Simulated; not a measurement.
# OH2, PBE0: a self-consistent calculation at fixed positions

Program: an electronic-structure code (development build), plane waves with its own PAW datasets. The system is an isolated atom, molecule or cluster in a periodic box.

## Input

Lengths are in Å, energies in eV and positions fractional. Keys for the starting density, mixing and convergence are left out.

```yaml
crystal:
  lattice:
    - [12.270648, 0.0, 0.0]
    - [0.0, 11.911025, 0.0]
    - [0.0, 0.0, 12.978144]
  atoms:
    - { symbol: O, position: [0.469080521, 0.506961377, 0.509030969] }
    - { symbol: H, position: [0.530919479, 0.516756798, 0.556491125] }
    - { symbol: H, position: [0.504530276, 0.483243202, 0.443508875] }
kpoints:
  mp_grid: { grid: [1, 1, 1], shift: [0, 0, 0] }
magnetization:
  spin_polarized: false
scf:
  occupations: { method: fermi_dirac }
hamiltonian:
  pseudopotentials: { kind: paw }
  xc: pbe0
basis:
  ecutwfc: 420
```

## Result

- Free energy: -599.1358 eV per cell, -199.7119 eV per atom (its zero depends on the PAW datasets)
- Valence electrons: 8
- k-points at the start of the run: 1
- Spin: not polarised

Electrons near each atom are the smooth valence density's integral over a sphere (radii in Å: O 0.95, H 0.66). The spheres may overlap, only waves up to 11 Å⁻¹ are summed, and the values aren't ionic charges.

| Atom | Electrons |
|---|---|
| O 1 | 5.93 |
| H 2 | 1.01 |
| H 3 | 0.98 |

Long-wave Fourier components of the smooth valence density, as its integral over the cell times exp(-iG·r), in electrons:

| h k l | d, Å | Re | Im |
|---|---|---|---|
| 0 0 1 | 12.978 | -7.75 | 0.37 |
| 1 0 0 | 12.271 | -7.68 | -1.10 |
| 0 1 0 | 11.911 | -7.77 | 0.28 |
| 1 0 1 | 8.916 | 7.48 | 0.74 |
| 1 0 -1 | 8.916 | 7.40 | 1.44 |
| 0 1 1 | 8.775 | 7.49 | -0.64 |
| 0 1 -1 | 8.775 | 7.58 | 0.08 |
| 1 1 0 | 8.547 | 7.50 | 0.80 |
| 1 -1 0 | 8.547 | 7.42 | 1.34 |
| 1 1 1 | 7.138 | -7.27 | -0.46 |
| 1 1 -1 | 7.138 | -7.28 | -1.13 |
| 1 -1 1 | 7.138 | -7.28 | -0.98 |
| 1 -1 -1 | 7.138 | -7.11 | -1.66 |
| 0 0 2 | 6.489 | 7.07 | -0.69 |

This state isn't known to be the ground state.
